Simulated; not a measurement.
# Be2Sb4, r2SCAN0: a self-consistent calculation at fixed positions

Program: an electronic-structure code (development build), plane waves with its own PAW datasets. The cell is a known structure type with other elements put in, at an estimated volume. It was generated, and needn't be a real material.

## Input

Lengths are in Å, energies in eV and positions fractional. Keys for the starting density, mixing and convergence are left out.

```yaml
crystal:
  lattice:
    - [5.950374, 0.0, 0.0]
    - [0.0, 6.785845, 0.0]
    - [0.0, 0.0, 3.229639]
  atoms:
    - { symbol: Be, position: [0.0, 0.0, 0.0] }
    - { symbol: Be, position: [0.5, 0.5, 0.5] }
    - { symbol: Sb, position: [0.1764, 0.3638, 0.0] }
    - { symbol: Sb, position: [0.8236, 0.6362, 0.0] }
    - { symbol: Sb, position: [0.6764, 0.1362, 0.5] }
    - { symbol: Sb, position: [0.3236, 0.8638, 0.5] }
kpoints:
  mp_grid: { grid: [2, 2, 4], shift: [0, 0, 0] }
magnetization:
  spin_polarized: false
scf:
  occupations: { method: fermi_dirac }
hamiltonian:
  pseudopotentials: { kind: paw }
  xc: r2scan0
basis:
  ecutwfc: 500
```

## Result

The hybrid ran on the mesh above. Its free energy and density were then corrected to a 3×3×6 mesh, by adding the change that an r2SCAN run showed between the two meshes.

- Free energy: -26181.1383 eV per cell, -4363.5231 eV per atom (its zero depends on the PAW datasets)
- Valence electrons: 64
- k-points at the start of the run: 12
- Spin: not polarised

Electrons near each atom are the smooth valence density's integral over a sphere (radii in Å: Be 1.31, Sb 1.40). The spheres may overlap, only waves up to 11 Å⁻¹ are summed, and the values aren't ionic charges.

| Atom | Electrons |
|---|---|
| Be 1 | 1.62 |
| Be 2 | 1.62 |
| Sb 3 | 13.11 |
| Sb 4 | 13.11 |
| Sb 5 | 13.11 |
| Sb 6 | 13.11 |

Long-wave Fourier components of the smooth valence density, as its integral over the cell times exp(-iG·r), in electrons:

| h k l | d, Å | Re | Im |
|---|---|---|---|
| 1 1 0 | 4.474 | -11.2 | 0.00 |
| 1 -1 0 | 4.474 | -11.2 | 0.00 |
| 0 2 0 | 3.393 | -4.10 | 0.00 |
| 2 0 0 | 2.975 | -20.2 | 0.00 |
| 1 2 0 | 2.947 | 30.9 | 0.00 |
| 1 -2 0 | 2.947 | -30.9 | 0.00 |
| 0 1 1 | 2.916 | -21.8 | 0.00 |
| 0 1 -1 | 2.916 | -21.8 | 0.00 |
| 1 0 1 | 2.838 | 15.9 | 0.00 |
| 1 0 -1 | 2.838 | 15.9 | 0.00 |
| 2 1 0 | 2.725 | -19.7 | 0.00 |
| 2 -1 0 | 2.725 | 19.7 | 0.00 |
| 1 1 1 | 2.619 | -21.2 | 0.00 |
| 1 1 -1 | 2.619 | -21.2 | 0.00 |

This state isn't known to be the ground state.
